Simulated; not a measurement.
# Mo2Ir4, a composed functional: a self-consistent calculation at fixed positions

Program: an electronic-structure code (development build), plane waves with its own PAW datasets. The cell is a known structure type with other elements put in, at an estimated volume. It was generated, and needn't be a real material.

## Input

Lengths are in Å, energies in eV and positions fractional. Keys for the starting density, mixing and convergence are left out.

```yaml
crystal:
  lattice:
    - [0.0, 3.561056, 3.561056]
    - [3.561056, 0.0, 3.561056]
    - [3.561056, 3.561056, 0.0]
  atoms:
    - { symbol: Mo, position: [0.0, 0.0, 0.0] }
    - { symbol: Mo, position: [0.25, 0.25, 0.25] }
    - { symbol: Ir, position: [0.625, 0.625, 0.625] }
    - { symbol: Ir, position: [0.125, 0.625, 0.625] }
    - { symbol: Ir, position: [0.625, 0.625, 0.125] }
    - { symbol: Ir, position: [0.625, 0.125, 0.625] }
kpoints:
  mp_grid: { grid: [3, 3, 3], shift: [0, 0, 0] }
magnetization:
  spin_polarized: false
scf:
  occupations: { method: fermi_dirac }
hamiltonian:
  pseudopotentials: { kind: paw }
  xc: { preset: r2scan0, exx: 0.257 }
basis:
  ecutwfc: 500
```

## Result

The hybrid ran on the mesh above. Its free energy and density were then corrected to a 5×5×5 mesh, by adding the change that an r2SCAN run showed between the two meshes.

- Free energy: -57709.3946 eV per cell, -9618.2324 eV per atom (its zero depends on the PAW datasets)
- Valence electrons: 96
- k-points at the start of the run: 4
- Spin: not polarised

Electrons near each atom are the smooth valence density's integral over a sphere (radii in Å: Mo 1.40, Ir 1.40). The spheres may overlap, only waves up to 11 Å⁻¹ are summed, and the values aren't ionic charges.

| Atom | Electrons |
|---|---|
| Mo 1 | 12.34 |
| Mo 2 | 12.34 |
| Ir 3 | 16.54 |
| Ir 4 | 16.54 |
| Ir 5 | 16.54 |
| Ir 6 | 16.54 |

Long-wave Fourier components of the smooth valence density, as its integral over the cell times exp(-iG·r), in electrons:

| h k l | d, Å | Re | Im |
|---|---|---|---|
| 0 1 0 | 4.112 | -7.92 | 7.92 |
| 1 0 0 | 4.112 | -7.92 | 7.92 |
| 1 1 1 | 4.112 | -7.92 | -7.92 |
| 0 0 1 | 4.112 | -7.92 | 7.92 |
| 1 -1 0 | 2.518 | 12.1 | 0.00 |
| 1 2 1 | 2.518 | 12.1 | 0.00 |
| 2 1 1 | 2.518 | 12.1 | 0.00 |
| 0 1 -1 | 2.518 | 12.1 | 0.00 |
| 1 0 -1 | 2.518 | 12.1 | 0.00 |
| 1 1 2 | 2.518 | 12.1 | 0.00 |
| 1 2 0 | 2.147 | 13.9 | 13.9 |
| 1 -1 1 | 2.147 | 13.9 | -13.9 |
| 1 -1 -1 | 2.147 | 13.9 | 13.9 |
| 2 1 0 | 2.147 | 13.9 | 13.9 |

This state isn't known to be the ground state.
